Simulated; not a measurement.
# Ni2Sb4, PBE: a self-consistent calculation at fixed positions

Program: an electronic-structure code (development build), plane waves with its own PAW datasets. The cell is strained, with displaced atoms. It was generated, and needn't be a real material.

## Input

Lengths are in Å, energies in eV and positions fractional. Keys for the starting density, mixing and convergence are left out.

```yaml
crystal:
  lattice:
    - [4.998575, 0.058411, -0.043952]
    - [0.071198, 6.249606, -0.106041]
    - [-0.03257, -0.064468, 3.79471]
  atoms:
    - { symbol: Ni, position: [0.995532, 0.99125, 0.999478] }
    - { symbol: Ni, position: [0.543261, 0.48025, 0.47398] }
    - { symbol: Sb, position: [0.224641, 0.350799, 0.017476] }
    - { symbol: Sb, position: [0.776276, 0.627321, 0.97932] }
    - { symbol: Sb, position: [0.736654, 0.15199, 0.536274] }
    - { symbol: Sb, position: [0.278252, 0.858655, 0.512981] }
kpoints:
  mp_grid: { grid: [4, 3, 5], shift: [0.5, 0.5, 0.0] }
magnetization:
  spin_polarized: false
scf:
  occupations: { method: fermi_dirac }
  lower_state_search: "off"
hamiltonian:
  pseudopotentials: { kind: paw }
  xc: pbe
basis:
  ecutwfc: 420
```

## Result

- Free energy: -37617.6396 eV per cell, -6269.6066 eV per atom (its zero depends on the PAW datasets)
- Energy extrapolated to zero smearing: -37617.6074 eV per cell
- Valence electrons: 96
- k-points at the start of the run: 30
- Spin: not polarised

Electrons near each atom are the smooth valence density's integral over a sphere (radii in Å: Ni 1.38, Sb 1.40). The spheres may overlap, only waves up to 11 Å⁻¹ are summed, and the values aren't ionic charges.

| Atom | Electrons |
|---|---|
| Ni 1 | 18.11 |
| Ni 2 | 18.25 |
| Sb 3 | 13.19 |
| Sb 4 | 13.28 |
| Sb 5 | 13.35 |
| Sb 6 | 13.18 |

Long-wave Fourier components of the smooth valence density, as its integral over the cell times exp(-iG·r), in electrons:

| h k l | d, Å | Re | Im |
|---|---|---|---|
| 0 1 0 | 6.246 | -0.92 | -2.82 |
| 1 0 0 | 4.997 | 1.33 | 4.95 |
| 1 1 0 | 3.946 | 27.0 | -3.40 |
| 1 -1 0 | 3.860 | 24.3 | -6.99 |
| 0 0 1 | 3.793 | 0.36 | 1.02 |
| 0 1 -1 | 3.291 | 5.50 | -1.97 |
| 0 1 1 | 3.194 | 3.95 | 5.65 |
| 0 2 0 | 3.123 | 19.5 | 4.88 |
| 1 0 -1 | 3.046 | 34.8 | -5.19 |
| 1 0 1 | 2.997 | 29.0 | -1.25 |
| 1 1 -1 | 2.783 | -25.4 | 3.40 |
| 1 -1 1 | 2.716 | 25.5 | -0.27 |
| 1 -1 -1 | 2.695 | 25.2 | 7.78 |
| 1 1 1 | 2.688 | -24.6 | 2.78 |

This state isn't known to be the ground state.
